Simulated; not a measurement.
# PtF6Zn, r2SCAN0: a self-consistent calculation at fixed positions

Program: an electronic-structure code (development build), plane waves with its own PAW datasets. The cell is strained, with displaced atoms. It was generated, and needn't be a real material.

## Input

Lengths are in Å, energies in eV and positions fractional. Keys for the starting density, mixing and convergence are left out.

```yaml
crystal:
  lattice:
    - [2.610276, 4.239123, -0.093412]
    - [-2.67983, 4.27928, -0.056263]
    - [-0.011179, -2.919405, 4.683481]
  atoms:
    - { symbol: Pt, position: [0.024762, 0.959748, 0.994191] }
    - { symbol: F, position: [0.310798, 0.624673, 0.759002] }
    - { symbol: F, position: [0.887447, 0.223382, 0.731832] }
    - { symbol: F, position: [0.687847, 0.875483, 0.729701] }
    - { symbol: F, position: [0.776519, 0.376379, 0.23909] }
    - { symbol: F, position: [0.076735, 0.790856, 0.200819] }
    - { symbol: F, position: [0.373915, 0.146975, 0.240889] }
    - { symbol: Zn, position: [0.47245, 0.464827, 0.469469] }
kpoints:
  mp_grid: { grid: [3, 3, 2], shift: [0, 0, 0] }
magnetization:
  spin_polarized: false
scf:
  occupations: { method: fermi_dirac }
hamiltonian:
  pseudopotentials: { kind: paw }
  xc: r2scan0
basis:
  ecutwfc: 500
```

## Result

The hybrid ran on the mesh above. Its free energy and density were then corrected to a 4×4×4 mesh, by adding the change that an r2SCAN run showed between the two meshes.

- Free energy: -20706.2102 eV per cell, -2588.2763 eV per atom (its zero depends on the PAW datasets)
- Valence electrons: 72
- k-points at the start of the run: 10
- Spin: not polarised

Electrons near each atom are the smooth valence density's integral over a sphere (radii in Å: Pt 1.40, F 0.96, Zn 1.40). The spheres may overlap, only waves up to 11 Å⁻¹ are summed, and the values aren't ionic charges.

| Atom | Electrons |
|---|---|
| Pt 1 | 18.76 |
| F 2 | 6.78 |
| F 3 | 6.76 |
| F 4 | 6.95 |
| F 5 | 6.69 |
| F 6 | 7.17 |
| F 7 | 6.94 |
| Zn 8 | 12.39 |

Long-wave Fourier components of the smooth valence density, as the integral over the cell of the density times exp(-iG·r), in electrons:

| h k l | d, Å | Re | Im |
|---|---|---|---|
| 0 0 1 | 4.631 | 5.74 | -1.05 |
| 0 1 0 | 4.296 | 5.46 | 0.35 |
| 1 0 0 | 4.209 | 5.92 | -0.76 |
| 1 1 -1 | 4.111 | 6.12 | -3.24 |
| 1 0 -1 | 3.807 | 27.4 | -2.97 |
| 0 1 -1 | 3.802 | 26.8 | 4.37 |
| 1 1 0 | 3.574 | 26.3 | 5.69 |
| 0 1 1 | 2.748 | 11.0 | 7.54 |
| 1 1 -2 | 2.739 | 11.8 | 1.02 |
| 1 0 1 | 2.700 | 13.6 | -1.69 |
| 1 -1 0 | 2.645 | 9.25 | -3.33 |
| 1 2 -1 | 2.518 | 1.29 | 10.0 |
| 2 1 -1 | 2.484 | 0.83 | 10.8 |
| 1 0 -2 | 2.392 | -1.18 | 0.09 |

This state isn't known to be the ground state.
